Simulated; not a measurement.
# CuO6TeSr2, ωPBEh: a self-consistent calculation at fixed positions

Program: an electronic-structure code (development build), plane waves with its own PAW datasets. The cell is a known structure type with other elements put in, then strained and with its atoms displaced. It was generated, and needn't be a real material.

## Input

Lengths are in Å, energies in eV and positions fractional. Keys for the starting density, mixing and convergence are left out.

```yaml
crystal:
  lattice:
    - [0.078874, 5.4408, 0.126752]
    - [5.410983, 0.078874, -0.096375]
    - [2.819427, 2.661858, -4.204986]
  atoms:
    - { symbol: Cu, position: [0.028328, 0.980219, 0.005254] }
    - { symbol: O, position: [0.251685, 0.291335, 0.979206] }
    - { symbol: O, position: [0.271713, 0.755077, 0.007206] }
    - { symbol: O, position: [0.73667, 0.699918, 0.056373] }
    - { symbol: O, position: [0.740009, 0.213209, 0.044831] }
    - { symbol: Te, position: [0.475689, 0.479433, 0.010562] }
    - { symbol: O, position: [0.289322, 0.276683, 0.443492] }
    - { symbol: O, position: [0.734419, 0.757914, 0.570065] }
    - { symbol: Sr, position: [0.766452, 0.293033, 0.44489] }
    - { symbol: Sr, position: [0.262497, 0.741895, 0.51365] }
kpoints:
  mp_grid: { grid: [2, 3, 3], shift: [0, 0, 0] }
magnetization:
  spin_polarized: false
scf:
  occupations: { method: fermi_dirac, width: 0.0119 }
hamiltonian:
  pseudopotentials: { kind: paw }
  xc: wpbeh
basis:
  ecutwfc: 420
```

## Result

The hybrid ran on the mesh above. Its free energy and density were then corrected to a 4×4×4 mesh, by adding the change that a PBE run showed between the two meshes.

- Free energy: -24102.7470 eV per cell, -2410.2747 eV per atom (its zero depends on the PAW datasets)
- Valence electrons: 91
- k-points at the start of the run: 10
- Spin: not polarised

Electrons near each atom are the smooth valence density's integral over a sphere (radii in Å: Cu 1.40, O 0.95, Te 1.40, Sr 1.40). The spheres may overlap, only waves up to 11 Å⁻¹ are summed, and the values aren't ionic charges.

| Atom | Electrons |
|---|---|
| Cu 1 | 19.13 |
| O 2 | 5.95 |
| O 3 | 5.93 |
| O 4 | 5.74 |
| O 5 | 5.73 |
| Te 6 | 15.96 |
| O 7 | 5.84 |
| O 8 | 5.77 |
| Sr 9 | 8.14 |
| Sr 10 | 8.02 |

Long-wave Fourier components of the smooth valence density, as its integral over the cell times exp(-iG·r), in electrons:

| h k l | d, Å | Re | Im |
|---|---|---|---|
| 1 0 0 | 4.669 | 1.16 | -4.45 |
| 0 1 1 | 4.628 | -0.14 | 1.41 |
| 0 1 0 | 4.477 | 0.25 | 0.93 |
| 1 0 1 | 4.472 | 6.97 | -4.17 |
| 0 0 1 | 4.215 | 26.1 | -5.41 |
| 1 1 1 | 3.892 | 24.4 | -1.01 |
| 1 -1 0 | 3.776 | 24.1 | -2.82 |
| 1 -1 -1 | 2.898 | 23.6 | -3.78 |
| 1 1 0 | 2.870 | 22.8 | 1.54 |
| 1 1 2 | 2.849 | 23.7 | 1.20 |
| 1 -1 1 | 2.734 | 20.3 | -1.99 |
| 2 0 1 | 2.717 | 20.6 | -2.97 |
| 0 2 1 | 2.703 | 21.2 | 1.98 |
| 1 0 -1 | 2.546 | 4.22 | -4.07 |

This state isn't known to be the ground state.
